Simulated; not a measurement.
# Ru2PrGe2Sm2S2, PBE: a self-consistent calculation at fixed positions

Program: an electronic-structure code (development build), plane waves with its own PAW datasets. The cell is a stack of two films. It was generated, and needn't be a real material.

## Input

Lengths are in Å, energies in eV and positions fractional. Keys for the starting density, mixing and convergence are left out.

```yaml
crystal:
  lattice:
    - [4.154001, 0.02267, 0.032474]
    - [2.052652, -4.409773, -0.032908]
    - [0.079183, 0.111573, 10.194965]
  atoms:
    - { symbol: Ru, position: [0.17469, 0.258518, 0.121368] }
    - { symbol: Ru, position: [0.746551, 0.119476, 0.342652] }
    - { symbol: Pr, position: [0.454855, 0.688373, 0.227283] }
    - { symbol: Ge, position: [0.115729, 0.338889, 0.400756] }
    - { symbol: Ge, position: [0.779697, 0.021279, 0.058684] }
    - { symbol: Sm, position: [0.465554, 0.556521, 0.539033] }
    - { symbol: Sm, position: [0.112648, 0.233042, 0.801415] }
    - { symbol: S, position: [0.787366, 0.909819, 0.670032] }
    - { symbol: S, position: [0.45059, 0.573572, 0.922231] }
kpoints:
  mp_grid: { grid: [5, 4, 2], shift: [0.5, 0.5, 0.5] }
magnetization:
  spin_polarized: false
scf:
  occupations: { method: fermi_dirac }
  lower_state_search: "off"
hamiltonian:
  pseudopotentials: { kind: paw }
  xc: pbe
basis:
  ecutwfc: 420
```

## Result

- Free energy: -45571.5325 eV per cell, -5063.5036 eV per atom (its zero depends on the PAW datasets)
- Energy extrapolated to zero smearing: -45570.6362 eV per cell
- Valence electrons: 117
- k-points at the start of the run: 20
- Spin: not polarised

Electrons near each atom are the smooth valence density's integral over a sphere (radii in Å: Ru 1.40, Pr 1.40, Ge 1.40, Sm 1.40, S 1.32). The spheres may overlap, only waves up to 11 Å⁻¹ are summed, and the values aren't ionic charges.

| Atom | Electrons |
|---|---|
| Ru 1 | 15.23 |
| Ru 2 | 15.33 |
| Pr 3 | 10.67 |
| Ge 4 | 13.49 |
| Ge 5 | 13.08 |
| Sm 6 | 13.90 |
| Sm 7 | 13.69 |
| S 8 | 5.33 |
| S 9 | 5.25 |

Long-wave Fourier components of the smooth valence density, as its integral over the cell times exp(-iG·r), in electrons:

| h k l | d, Å | Re | Im |
|---|---|---|---|
| 0 0 1 | 10.192 | -1.57 | -22.5 |
| 0 0 2 | 5.096 | 0.31 | 1.29 |
| 0 1 0 | 4.420 | 0.74 | -28.0 |
| 0 1 -1 | 4.088 | 22.5 | 1.10 |
| 0 1 1 | 4.023 | 7.96 | -7.95 |
| 1 0 0 | 3.775 | 3.16 | -4.03 |
| 1 1 0 | 3.744 | 1.56 | -1.85 |
| 1 0 1 | 3.567 | 11.4 | 1.40 |
| 1 1 1 | 3.519 | -1.54 | -1.25 |
| 1 0 -1 | 3.513 | 2.50 | -2.56 |
| 1 1 -1 | 3.509 | -13.2 | 0.89 |
| 0 0 3 | 3.397 | -3.39 | -19.1 |
| 0 1 -2 | 3.376 | -19.7 | 6.81 |
| 0 1 2 | 3.303 | 5.95 | -0.36 |

This state isn't known to be the ground state.
